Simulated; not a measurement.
# O10Mo2V2, a composed functional: a self-consistent calculation at fixed positions

Program: an electronic-structure code (development build), plane waves with its own PAW datasets. The cell is disordered. It was generated, and needn't be a real material.

## Input

Lengths are in Å, energies in eV and positions fractional. Keys for the starting density, mixing and convergence are left out.

```yaml
crystal:
  lattice:
    - [5.809598, 0.007227, -0.569032]
    - [0.606977, 5.938649, 0.382639]
    - [1.061541, 0.180488, 5.771435]
  atoms:
    - { symbol: O, position: [0.25524, 0.00693, 0.260878] }
    - { symbol: O, position: [0.541726, 0.903548, 0.085223] }
    - { symbol: O, position: [0.175666, 0.662954, 0.570456] }
    - { symbol: O, position: [0.417857, 0.636097, 0.885496] }
    - { symbol: O, position: [0.90916, 0.556671, 0.438208] }
    - { symbol: O, position: [0.115881, 0.285011, 0.386762] }
    - { symbol: O, position: [0.248511, 0.923238, 0.943239] }
    - { symbol: O, position: [0.02816, 0.17341, 0.010821] }
    - { symbol: O, position: [0.478123, 0.911355, 0.680106] }
    - { symbol: O, position: [0.157945, 0.035021, 0.632327] }
    - { symbol: Mo, position: [0.509191, 0.486411, 0.305513] }
    - { symbol: Mo, position: [0.968783, 0.608281, 0.986179] }
    - { symbol: V, position: [0.645558, 0.257948, 0.813576] }
    - { symbol: V, position: [0.818329, 0.99014, 0.378911] }
kpoints:
  mp_grid: { grid: [3, 3, 3], shift: [0.0, 0.0, 0.5] }
magnetization:
  spin_polarized: false
scf:
  occupations: { method: gaussian, width: 0.1151 }
  lower_state_search: "off"
hamiltonian:
  pseudopotentials: { kind: paw }
  xc: { exchange: rpw86, correlation: lyp }
basis:
  ecutwfc: 420
```

## Result

- Free energy: -21559.3139 eV per cell, -1539.9510 eV per atom (its zero depends on the PAW datasets)
- Energy extrapolated to zero smearing: -21559.2456 eV per cell
- Valence electrons: 114
- k-points at the start of the run: 14
- Spin: not polarised

Electrons near each atom are the smooth valence density's integral over a sphere (radii in Å: O 0.95, Mo 1.40, V 1.40). The spheres may overlap, only waves up to 11 Å⁻¹ are summed, and the values aren't ionic charges.

| Atom | Electrons |
|---|---|
| O 1 | 5.25 |
| O 2 | 5.33 |
| O 3 | 5.28 |
| O 4 | 5.32 |
| O 5 | 5.32 |
| O 6 | 5.27 |
| O 7 | 5.26 |
| O 8 | 5.32 |
| O 9 | 5.28 |
| O 10 | 5.22 |
| Mo 11 | 11.89 |
| Mo 12 | 11.86 |
| V 13 | 11.38 |
| V 14 | 11.36 |

Long-wave Fourier components of the smooth valence density, as its integral over the cell times exp(-iG·r), in electrons:

| h k l | d, Å | Re | Im |
|---|---|---|---|
| 0 1 0 | 5.922 | 4.68 | 3.46 |
| 0 0 1 | 5.818 | 2.60 | -4.66 |
| 1 0 0 | 5.794 | 1.57 | -2.37 |
| 0 1 1 | 4.386 | -2.23 | 5.34 |
| 1 1 0 | 4.335 | 7.99 | -5.83 |
| 1 0 1 | 4.267 | -0.42 | -4.87 |
| 1 -1 0 | 3.972 | -7.54 | -3.75 |
| 1 0 -1 | 3.961 | -6.45 | 4.15 |
| 0 1 -1 | 3.949 | -1.49 | 0.75 |
| 1 1 1 | 3.720 | -2.23 | -2.11 |
| 1 -1 -1 | 3.310 | -17.3 | 14.0 |
| 1 1 -1 | 3.275 | -1.13 | -12.3 |
| 1 -1 1 | 3.251 | -2.40 | -24.9 |
| 0 2 0 | 2.961 | 17.2 | -7.70 |

This state isn't known to be the ground state.
